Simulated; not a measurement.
# MgAlF5, r2SCAN0: a self-consistent calculation at fixed positions

Program: an electronic-structure code (development build), plane waves with its own PAW datasets. The cell is strained, with displaced atoms. It was generated, and needn't be a real material.

## Input

Lengths are in Å, energies in eV and positions fractional. Keys for the starting density, mixing and convergence are left out.

```yaml
crystal:
  lattice:
    - [-0.001428, -0.000828, 3.535413]
    - [3.590705, -3.019696, 1.766958]
    - [3.641183, 3.077918, -1.769887]
  atoms:
    - { symbol: Mg, position: [0.998389, 0.996238, 0.003099] }
    - { symbol: Al, position: [0.972631, 0.506809, 0.511538] }
    - { symbol: F, position: [0.057345, 0.72493, 0.76191] }
    - { symbol: F, position: [0.989296, 0.281606, 0.251825] }
    - { symbol: F, position: [0.517289, 0.494449, 0.504626] }
    - { symbol: F, position: [0.720447, 0.806402, 0.206708] }
    - { symbol: F, position: [0.297534, 0.229877, 0.799771] }
kpoints:
  mp_grid: { grid: [4, 2, 2], shift: [0, 0, 0] }
magnetization:
  spin_polarized: false
scf:
  occupations: { method: fermi_dirac }
hamiltonian:
  pseudopotentials: { kind: paw }
  xc: r2scan0
basis:
  ecutwfc: 500
```

## Result

The hybrid ran on the mesh above. Its free energy and density were then corrected to a 6×4×4 mesh, by adding the change that an r2SCAN run showed between the two meshes.

- Free energy: -6525.0005 eV per cell, -932.1429 eV per atom (its zero depends on the PAW datasets)
- Valence electrons: 48
- k-points at the start of the run: 12
- Spin: not polarised

Electrons near each atom are the smooth valence density's integral over a sphere (radii in Å: Mg 1.40, Al 1.40, F 0.96). The spheres may overlap, only waves up to 11 Å⁻¹ are summed, and the values aren't ionic charges.

| Atom | Electrons |
|---|---|
| Mg 1 | 9.50 |
| Al 2 | 5.76 |
| F 3 | 6.88 |
| F 4 | 6.86 |
| F 5 | 6.92 |
| F 6 | 6.83 |
| F 7 | 6.86 |

Long-wave Fourier components of the smooth valence density, as its integral over the cell times exp(-iG·r), in electrons:

| h k l | d, Å | Re | Im |
|---|---|---|---|
| 0 0 1 | 4.698 | 4.64 | 0.01 |
| 0 1 0 | 4.624 | 1.26 | -0.32 |
| 0 1 1 | 3.616 | 14.1 | -0.86 |
| 1 0 -1 | 3.177 | -1.10 | 0.25 |
| 1 1 0 | 3.175 | 1.51 | 1.61 |
| 1 1 -1 | 3.059 | 9.85 | -0.14 |
| 1 0 0 | 3.058 | 10.1 | -0.67 |
| 0 1 -1 | 3.048 | 14.5 | 1.85 |
| 0 0 2 | 2.349 | -6.16 | 0.58 |
| 1 0 -2 | 2.345 | -10.8 | 1.23 |
| 1 1 1 | 2.343 | -10.2 | 3.08 |
| 1 -1 -1 | 2.326 | -8.82 | 1.20 |
| 1 2 0 | 2.325 | -9.59 | 2.97 |
| 0 2 0 | 2.312 | -5.78 | 2.86 |

This state isn't known to be the ground state.
